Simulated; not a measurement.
# Hg16In16, a composed functional: a self-consistent calculation at fixed positions

Program: an electronic-structure code (development build), plane waves with its own PAW datasets. The cell is a crystal's, with a point defect. It was generated, and needn't be a real material.

## Input

Lengths are in Å, energies in eV and positions fractional. Keys for the starting density, mixing and convergence are left out.

```yaml
crystal:
  lattice:
    - [-0.166276, 4.226713, -8.948106]
    - [-3.569626, 6.313641, -0.080778]
    - [10.926493, 6.439281, 0.251776]
  atoms:
    - { symbol: Hg, position: [0.018681, 0.971714, 0.98581] }
    - { symbol: Hg, position: [0.011087, 0.496966, 0.005453] }
    - { symbol: In, position: [0.002771, 0.258331, 0.259555] }
    - { symbol: Hg, position: [0.008923, 0.744029, 0.234432] }
    - { symbol: Hg, position: [0.976608, 0.503469, 0.501603] }
    - { symbol: Hg, position: [0.50961, 0.490689, 0.506843] }
    - { symbol: Hg, position: [0.990325, 0.014785, 0.496005] }
    - { symbol: Hg, position: [0.518549, 0.986879, 0.49502] }
    - { symbol: Hg, position: [0.999835, 0.749628, 0.761632] }
    - { symbol: Hg, position: [0.511322, 0.754507, 0.737626] }
    - { symbol: Hg, position: [0.009535, 0.252825, 0.733711] }
    - { symbol: Hg, position: [0.487616, 0.273362, 0.75584] }
    - { symbol: Hg, position: [0.496027, 0.006347, 0.988852] }
    - { symbol: Hg, position: [0.527681, 0.499968, 0.002366] }
    - { symbol: Hg, position: [0.494137, 0.26658, 0.254729] }
    - { symbol: Hg, position: [0.469848, 0.767877, 0.255864] }
    - { symbol: In, position: [0.757221, 0.601146, 0.381616] }
    - { symbol: In, position: [0.715604, 0.148662, 0.371946] }
    - { symbol: In, position: [0.742513, 0.843906, 0.626324] }
    - { symbol: In, position: [0.756709, 0.367566, 0.60232] }
    - { symbol: Hg, position: [0.764758, 0.109671, 0.869581] }
    - { symbol: In, position: [0.258424, 0.177687, 0.884618] }
    - { symbol: In, position: [0.743002, 0.617658, 0.87181] }
    - { symbol: In, position: [0.253556, 0.604063, 0.871497] }
    - { symbol: In, position: [0.750152, 0.356062, 0.125645] }
    - { symbol: In, position: [0.253351, 0.335635, 0.117601] }
    - { symbol: In, position: [0.729729, 0.899446, 0.1393] }
    - { symbol: In, position: [0.246594, 0.907701, 0.128486] }
    - { symbol: In, position: [0.246605, 0.613011, 0.362865] }
    - { symbol: In, position: [0.22308, 0.146353, 0.361752] }
    - { symbol: In, position: [0.240493, 0.894912, 0.618134] }
    - { symbol: In, position: [0.248831, 0.3839, 0.631256] }
kpoints:
  mp_grid: { grid: [2, 3, 2], shift: [0.0, 0.5, 0.5] }
magnetization:
  spin_polarized: false
scf:
  occupations: { method: fermi_dirac }
  lower_state_search: "off"
hamiltonian:
  pseudopotentials: { kind: paw }
  xc:
    exchange: { pbe: { weight: 1.0, kappa: 1.016, mu: 0.1326 } }
    correlation: pbesol
basis:
  ecutwfc: 420
```

## Result

- Free energy: -307534.3013 eV per cell, -9610.4469 eV per atom (its zero depends on the PAW datasets)
- Energy extrapolated to zero smearing: -307534.0572 eV per cell
- Valence electrons: 528
- k-points at the start of the run: 6
- Spin: not polarised

Electrons near each atom are the smooth valence density's integral over a sphere (radii in Å: Hg 1.40, In 1.40). The spheres may overlap, only waves up to 11 Å⁻¹ are summed, and the values aren't ionic charges.

| Atom | Electrons |
|---|---|
| Hg 1 | 18.55 |
| Hg 2 | 18.59 |
| In 3 | 11.54 |
| Hg 4 | 18.55 |
| Hg 5 | 18.65 |
| Hg 6 | 18.62 |
| Hg 7 | 18.58 |
| Hg 8 | 18.58 |
| Hg 9 | 18.58 |
| Hg 10 | 18.59 |
| Hg 11 | 18.57 |
| Hg 12 | 18.60 |
| Hg 13 | 18.61 |
| Hg 14 | 18.57 |
| Hg 15 | 18.64 |
| Hg 16 | 18.58 |
| In 17 | 11.44 |
| In 18 | 11.45 |
| In 19 | 11.42 |
| In 20 | 11.46 |
| Hg 21 | 18.53 |
| In 22 | 11.46 |
| In 23 | 11.37 |
| In 24 | 11.43 |
| In 25 | 11.37 |
| In 26 | 11.45 |
| In 27 | 11.34 |
| In 28 | 11.42 |
| In 29 | 11.37 |
| In 30 | 11.47 |
| In 31 | 11.35 |
| In 32 | 11.36 |

Long-wave Fourier components of the smooth valence density, as its integral over the cell times exp(-iG·r), in electrons:

| h k l | d, Å | Re | Im |
|---|---|---|---|
| 0 0 1 | 12.445 | 2.44 | 11.0 |
| 1 0 0 | 8.943 | -6.55 | 6.26 |
| 1 0 1 | 8.033 | -7.92 | -0.01 |
| 1 1 0 | 6.773 | -2.08 | 7.91 |
| 1 0 -1 | 6.678 | 10.1 | -14.7 |
| 0 1 0 | 6.667 | -1.64 | -8.36 |
| 0 0 2 | 6.223 | 4.87 | 8.64 |
| 1 1 1 | 6.174 | -1.17 | 14.0 |
| 0 1 -1 | 6.029 | 4.39 | -0.11 |
| 1 1 -1 | 5.747 | 0.47 | 17.1 |
| 0 1 1 | 5.736 | 11.0 | -2.58 |
| 1 0 2 | 5.643 | 0.15 | 12.0 |
| 1 1 2 | 4.790 | -16.3 | -9.07 |
| 1 0 -2 | 4.701 | 12.7 | 14.7 |

This state isn't known to be the ground state.
